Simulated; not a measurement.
# La2Ni2O6, r2SCAN: a self-consistent calculation at fixed positions

Program: an electronic-structure code (development build), plane waves with its own PAW datasets. The cell matches entry 1000309 of the Crystallography Open Database, at 1.039 times its volume per atom.

## Input

Lengths are in Å, energies in eV and positions fractional. Keys for the starting density, mixing and convergence are left out.

```yaml
crystal:
  lattice:
    - [2.76203085, 1.59466055, 4.42517494]
    - [-2.76203085, 1.59466055, 4.42517494]
    - [0.0, -3.18932111, 4.42517494]
  atoms:
    - { symbol: La, position: [0.25, 0.25, 0.25] }
    - { symbol: La, position: [0.75, 0.75, 0.75] }
    - { symbol: Ni, position: [0.0, 0.0, 0.0] }
    - { symbol: Ni, position: [0.5, 0.5, 0.5] }
    - { symbol: O, position: [0.7967, 0.7033, 0.25] }
    - { symbol: O, position: [0.25, 0.7967, 0.7033] }
    - { symbol: O, position: [0.7033, 0.25, 0.7967] }
    - { symbol: O, position: [0.2033, 0.2967, 0.75] }
    - { symbol: O, position: [0.75, 0.2033, 0.2967] }
    - { symbol: O, position: [0.2967, 0.75, 0.2033] }
kpoints:
  mp_grid: { grid: [4, 4, 4], shift: [0.5, 0.5, 0.5] }
magnetization:
  spin_polarized: false
scf:
  occupations: { method: fermi_dirac, width: 0.0343 }
  lower_state_search: "off"
hamiltonian:
  pseudopotentials: { kind: paw }
  xc: r2scan
basis:
  ecutwfc: 500
```

## Result

- Free energy: -27640.1757 eV per cell, -2764.0176 eV per atom (its zero depends on the PAW datasets)
- Energy extrapolated to zero smearing: -27640.1674 eV per cell
- Valence electrons: 94
- k-points at the start of the run: 10
- Spin: not polarised

Electrons near each atom are the smooth valence density's integral over a sphere (radii in Å: La 1.40, Ni 1.38, O 0.95). The spheres may overlap, only waves up to 11 Å⁻¹ are summed, and the values aren't ionic charges.

| Atom | Electrons |
|---|---|
| La 1 | 8.07 |
| La 2 | 8.07 |
| Ni 3 | 18.37 |
| Ni 4 | 18.37 |
| O 5 | 5.69 |
| O 6 | 5.69 |
| O 7 | 5.69 |
| O 8 | 5.69 |
| O 9 | 5.69 |
| O 10 | 5.69 |

Long-wave Fourier components of the smooth valence density, as its integral over the cell times exp(-iG·r), in electrons:

| h k l | d, Å | Re | Im |
|---|---|---|---|
| 0 1 1 | 3.881 | 27.6 | 0.00 |
| 1 0 1 | 3.881 | 27.6 | 0.00 |
| 1 1 0 | 3.881 | 27.6 | 0.00 |
| 0 1 -1 | 2.762 | 23.4 | 0.00 |
| 1 0 -1 | 2.762 | 23.4 | 0.00 |
| 1 -1 0 | 2.762 | 23.4 | 0.00 |
| 1 1 2 | 2.727 | 24.6 | 0.00 |
| 1 2 1 | 2.727 | 24.6 | 0.00 |
| 2 1 1 | 2.727 | 24.6 | 0.00 |
| 0 1 2 | 2.343 | 8.38 | 0.00 |
| 0 2 1 | 2.343 | -8.38 | 0.00 |
| 1 0 2 | 2.343 | -8.38 | 0.00 |
| 2 0 1 | 2.343 | 8.38 | 0.00 |
| 1 2 0 | 2.343 | 8.38 | 0.00 |

This state isn't known to be the ground state.
